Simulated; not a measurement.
# ZrB2Co3, r2SCAN: a self-consistent calculation at fixed positions

Program: an electronic-structure code (development build), plane waves with its own PAW datasets. The cell is a known structure type with other elements put in, then strained and with its atoms displaced. It was generated, and needn't be a real material.

## Input

Lengths are in Å, energies in eV and positions fractional. Keys for the starting density, mixing and convergence are left out.

```yaml
crystal:
  lattice:
    - [5.011645, 0.038288, -0.030817]
    - [-2.472664, 4.204815, 0.071861]
    - [-0.016679, 0.035281, 2.664065]
  atoms:
    - { symbol: Zr, position: [0.992508, 0.000657, 0.960704] }
    - { symbol: B, position: [0.339811, 0.666936, 0.968146] }
    - { symbol: B, position: [0.669625, 0.337825, 0.988811] }
    - { symbol: Co, position: [0.527447, 0.050104, 0.542076] }
    - { symbol: Co, position: [0.506382, 0.511801, 0.56118] }
    - { symbol: Co, position: [0.971955, 0.513886, 0.545002] }
kpoints:
  mp_grid: { grid: [4, 4, 7], shift: [0.5, 0.5, 0.5] }
magnetization:
  spin_polarized: false
scf:
  occupations: { method: fermi_dirac }
  lower_state_search: "off"
hamiltonian:
  pseudopotentials: { kind: paw }
  xc: r2scan
basis:
  ecutwfc: 500
```

## Result

- Free energy: -19903.1882 eV per cell, -3317.1980 eV per atom (its zero depends on the PAW datasets)
- Energy extrapolated to zero smearing: -19903.1526 eV per cell
- Valence electrons: 69
- k-points at the start of the run: 56
- Spin: not polarised

Electrons near each atom are the smooth valence density's integral over a sphere (radii in Å: Zr 1.40, B 1.15, Co 1.39). The spheres may overlap, only waves up to 11 Å⁻¹ are summed, and the values aren't ionic charges.

| Atom | Electrons |
|---|---|
| Zr 1 | 10.38 |
| B 2 | 3.45 |
| B 3 | 4.30 |
| Co 4 | 18.18 |
| Co 5 | 18.15 |
| Co 6 | 18.07 |

Long-wave Fourier components of the smooth valence density, as its integral over the cell times exp(-iG·r), in electrons:

| h k l | d, Å | Re | Im |
|---|---|---|---|
| 1 0 0 | 4.339 | -8.41 | 6.17 |
| 1 -1 0 | 4.280 | -7.63 | -4.95 |
| 0 1 0 | 4.223 | -9.01 | -2.19 |
| 0 0 1 | 2.663 | -26.6 | 12.6 |
| 2 -1 0 | 2.505 | -3.64 | -4.81 |
| 1 1 0 | 2.471 | -3.47 | 3.16 |
| 1 -2 0 | 2.438 | -4.28 | -2.15 |
| 1 -1 -1 | 2.286 | 12.3 | 4.76 |
| 0 1 1 | 2.280 | 13.4 | -2.00 |
| 1 0 1 | 2.273 | 11.7 | -6.72 |
| 1 0 -1 | 2.267 | 14.0 | -0.69 |
| 1 -1 1 | 2.237 | 13.8 | 3.07 |
| 0 1 -1 | 2.226 | 12.7 | 4.96 |
| 2 0 0 | 2.170 | 32.5 | -0.39 |

This state isn't known to be the ground state.
